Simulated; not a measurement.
# O3LaTi, a composed functional: a self-consistent calculation at fixed positions

Program: an electronic-structure code (development build), plane waves with its own PAW datasets. The cell is a known structure type with other elements put in, then strained and with its atoms displaced. It was generated, and needn't be a real material.

## Input

Lengths are in Å, energies in eV and positions fractional. Keys for the starting density, mixing and convergence are left out.

```yaml
crystal:
  lattice:
    - [4.030863, -0.021275, 0.071368]
    - [-0.021275, 4.069159, -0.059496]
    - [0.071368, -0.059496, 3.815209]
  atoms:
    - { symbol: O, position: [0.504655, 0.49501, 0.005477] }
    - { symbol: O, position: [0.029498, 0.503631, 0.501468] }
    - { symbol: O, position: [0.50712, 0.999353, 0.470511] }
    - { symbol: La, position: [0.011109, 0.009136, 0.00033] }
    - { symbol: Ti, position: [0.521047, 0.503122, 0.498556], spin: 1.0 }
kpoints:
  mp_grid: { grid: [5, 5, 5], shift: [0, 0, 0] }
magnetization:
  spin_polarized: true
scf:
  occupations: { method: fermi_dirac }
hamiltonian:
  pseudopotentials: { kind: paw }
  xc: { preset: r2scan0, exx: 0.243 }
basis:
  ecutwfc: 500
```

## Result

- Free energy: -10481.6779 eV per cell, -2096.3356 eV per atom (its zero depends on the PAW datasets)
- Energy extrapolated to zero smearing: -10481.6774 eV per cell
- Valence electrons: 41
- k-points at the start of the run: 63
- Spin: collinear
- Total spin moment of the cell: about 1.0 μB

Electrons near each atom are the smooth valence density's integral over a sphere (radii in Å: O 0.95, La 1.40, Ti 1.40). The spheres may overlap, only waves up to 11 Å⁻¹ are summed, and the values aren't ionic charges. The spin moments are the program's own, from other spheres that don't overlap.

| Atom | Electrons | Spin moment, μB |
|---|---|---|
| O 1 | 5.85 | -0.02 |
| O 2 | 5.79 | 0.02 |
| O 3 | 5.78 | 0.02 |
| La 4 | 7.97 | 0.02 |
| Ti 5 | 11.98 | 0.63 |

Long-wave Fourier components of the smooth valence density, as the integral over the cell of the density times exp(-iG·r), in electrons:

| h k l | d, Å | Re | Im |
|---|---|---|---|
| 0 1 0 | 4.068 | -8.13 | -0.20 |
| 1 0 0 | 4.029 | -8.15 | 0.16 |
| 0 0 1 | 3.812 | -8.12 | -1.18 |
| 1 -1 0 | 2.876 | 6.18 | -0.16 |
| 1 1 0 | 2.849 | 6.10 | -0.40 |
| 0 1 -1 | 2.824 | 6.16 | 0.06 |
| 1 0 1 | 2.820 | 6.09 | 0.65 |
| 0 1 1 | 2.741 | 5.82 | -1.22 |
| 1 0 -1 | 2.720 | 5.54 | -1.42 |
| 1 -1 1 | 2.350 | 7.69 | 0.09 |
| 1 1 1 | 2.287 | 7.35 | 0.15 |
| 1 1 -1 | 2.277 | 7.29 | -0.76 |
| 1 -1 -1 | 2.246 | 7.16 | -0.82 |
| 0 2 0 | 2.034 | 15.7 | -0.28 |

This state isn't known to be the ground state. A hybrid can settle in a wrong state on a partly filled d or f shell, so these values are doubtful.
